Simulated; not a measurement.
# Cd5AgSe8, LDA: a self-consistent calculation at fixed positions

Program: an electronic-structure code (development build), plane waves with its own PAW datasets. The cell is a known structure type with other elements put in, then strained and with its atoms displaced. It was generated, and needn't be a real material.

## Input

Lengths are in Å, energies in eV and positions fractional. Keys for the starting density, mixing and convergence are left out.

```yaml
crystal:
  lattice:
    - [5.853852, -0.038258, -0.081733]
    - [-0.038258, 5.640284, -0.020717]
    - [-0.163967, -0.04156, 11.424512]
  atoms:
    - { symbol: Cd, position: [0.0321, 0.461431, 0.236986] }
    - { symbol: Cd, position: [0.58038, 0.998946, 0.761674] }
    - { symbol: Cd, position: [0.989485, 0.491826, 0.753262] }
    - { symbol: Cd, position: [0.48933, 0.979106, 0.281949] }
    - { symbol: Ag, position: [0.988245, 0.012127, 0.504822] }
    - { symbol: Cd, position: [0.484368, 0.461171, 0.007852] }
    - { symbol: Se, position: [0.242111, 0.23518, 0.112368] }
    - { symbol: Se, position: [0.237605, 0.80144, 0.889967] }
    - { symbol: Se, position: [0.761045, 0.785838, 0.133775] }
    - { symbol: Se, position: [0.799291, 0.276507, 0.886184] }
    - { symbol: Se, position: [0.709802, 0.701039, 0.610969] }
    - { symbol: Se, position: [0.715905, 0.279613, 0.399844] }
    - { symbol: Se, position: [0.296307, 0.294498, 0.609989] }
    - { symbol: Se, position: [0.262644, 0.733952, 0.402255] }
kpoints:
  mp_grid: { grid: [3, 3, 2], shift: [0.5, 0.5, 0.5] }
magnetization:
  spin_polarized: false
scf:
  occupations: { method: fermi_dirac }
  lower_state_search: "off"
hamiltonian:
  pseudopotentials: { kind: paw }
  xc: lda
basis:
  ecutwfc: 420
```

## Result

- Free energy: -91113.3498 eV per cell, -6508.0964 eV per atom (its zero depends on the PAW datasets)
- Energy extrapolated to zero smearing: -91113.1559 eV per cell
- Valence electrons: 247
- k-points at the start of the run: 9
- Spin: not polarised

Electrons near each atom are the smooth valence density's integral over a sphere (radii in Å: Cd 1.40, Ag 1.40, Se 1.40). The spheres may overlap, only waves up to 11 Å⁻¹ are summed, and the values aren't ionic charges.

| Atom | Electrons |
|---|---|
| Cd 1 | 18.85 |
| Cd 2 | 18.81 |
| Cd 3 | 18.97 |
| Cd 4 | 18.92 |
| Ag 5 | 18.06 |
| Cd 6 | 18.94 |
| Se 7 | 15.26 |
| Se 8 | 14.83 |
| Se 9 | 14.86 |
| Se 10 | 15.23 |
| Se 11 | 14.88 |
| Se 12 | 14.91 |
| Se 13 | 14.76 |
| Se 14 | 14.96 |

Long-wave Fourier components of the smooth valence density, as its integral over the cell times exp(-iG·r), in electrons:

| h k l | d, Å | Re | Im |
|---|---|---|---|
| 0 0 1 | 11.421 | -2.74 | 0.21 |
| 1 0 0 | 5.852 | -3.63 | 3.72 |
| 0 0 2 | 5.710 | -14.7 | 3.41 |
| 0 1 0 | 5.640 | -5.57 | -8.90 |
| 1 0 -1 | 5.269 | -2.37 | -7.44 |
| 1 0 1 | 5.149 | -27.7 | -0.59 |
| 0 1 -1 | 5.072 | -22.8 | -2.01 |
| 0 1 1 | 5.042 | -22.1 | -8.82 |
| 1 0 -2 | 4.146 | -4.67 | -6.77 |
| 1 -1 0 | 4.088 | -27.0 | 10.0 |
| 1 1 0 | 4.034 | -28.0 | 0.89 |
| 1 0 2 | 4.030 | -5.78 | -12.4 |
| 0 1 -2 | 4.028 | -0.11 | -17.5 |
| 0 1 2 | 3.998 | -3.17 | 7.48 |

This state isn't known to be the ground state.
